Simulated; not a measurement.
# Cu2P2O6, PBEsol +U: a self-consistent calculation at fixed positions

Program: an electronic-structure code (development build), plane waves with its own PAW datasets. The cell is a known structure type with other elements put in, at an estimated volume. It was generated, and needn't be a real material.

## Input

Lengths are in Å, energies in eV and positions fractional. Keys for the starting density, mixing and convergence are left out.

```yaml
crystal:
  lattice:
    - [5.07456056, 0.0, 0.0]
    - [-2.53728028, 4.39469886, 0.0]
    - [-2.53728028, 1.46489626, 5.40463793]
  atoms:
    - { symbol: Cu, position: [0.0, 0.0, 0.0] }
    - { symbol: Cu, position: [0.5, 0.5, 0.5] }
    - { symbol: P, position: [0.25, 0.75, 0.75] }
    - { symbol: P, position: [0.75, 0.25, 0.25] }
    - { symbol: O, position: [0.9701, 0.4701, 0.75] }
    - { symbol: O, position: [0.5299, 0.75, 0.75] }
    - { symbol: O, position: [0.25, 0.0299, 0.75] }
    - { symbol: O, position: [0.0299, 0.5299, 0.25] }
    - { symbol: O, position: [0.4701, 0.25, 0.25] }
    - { symbol: O, position: [0.75, 0.9701, 0.25] }
kpoints:
  mp_grid: { grid: [4, 4, 4], shift: [0.0, 0.0, 0.0] }
magnetization:
  spin_polarized: false
scf:
  occupations: { method: fermi_dirac }
  lower_state_search: "off"
hamiltonian:
  pseudopotentials: { kind: paw }
  xc: pbesol
  hubbard:
    projectors: all-electron-ortho-atomic
    sites: [{ species: Cu, l: d, u_eff: 3.75 }]
basis:
  ecutwfc: 420
```

## Result

- Free energy: -18018.3103 eV per cell, -1801.8310 eV per atom (its zero depends on the PAW datasets)
- Energy extrapolated to zero smearing: -18018.3092 eV per cell
- Valence electrons: 84
- k-points at the start of the run: 13
- Spin: not polarised

Electrons near each atom are the smooth valence density's integral over a sphere (radii in Å: Cu 1.40, P 1.39, O 0.95). The spheres may overlap, only waves up to 11 Å⁻¹ are summed, and the values aren't ionic charges.

| Atom | Electrons |
|---|---|
| Cu 1 | 18.20 |
| Cu 2 | 18.20 |
| P 3 | 10.24 |
| P 4 | 10.24 |
| O 5 | 5.94 |
| O 6 | 5.94 |
| O 7 | 5.94 |
| O 8 | 5.94 |
| O 9 | 5.94 |
| O 10 | 5.94 |

Eigenvalues of the Hubbard occupation matrices (for one spin):

- Cu 1 3d: 0.99 0.99 1.00 1.00 1.00
- Cu 2 3d: 0.99 0.99 1.00 1.00 1.00

Long-wave Fourier components of the smooth valence density, as its integral over the cell times exp(-iG·r), in electrons:

| h k l | d, Å | Re | Im |
|---|---|---|---|
| 0 1 1 | 3.864 | 21.0 | 0.00 |
| 1 -1 0 | 3.864 | 21.0 | 0.00 |
| 1 0 -1 | 3.864 | 21.0 | 0.00 |
| 1 -1 -2 | 2.980 | 37.9 | 0.00 |
| 0 1 -1 | 2.980 | 37.9 | 0.00 |
| 1 0 1 | 2.980 | 37.9 | 0.00 |
| 0 0 2 | 2.702 | 0.15 | 0.00 |
| 1 1 0 | 2.537 | 18.6 | 0.00 |
| 1 -2 -1 | 2.537 | 18.6 | 0.00 |
| 2 -1 -1 | 2.537 | 18.6 | 0.00 |
| 1 1 1 | 2.297 | 16.6 | 0.00 |
| 1 1 -1 | 2.297 | -16.6 | 0.00 |
| 1 -2 0 | 2.297 | 16.6 | 0.00 |
| 1 -2 -2 | 2.297 | -16.6 | 0.00 |

This state isn't known to be the ground state.
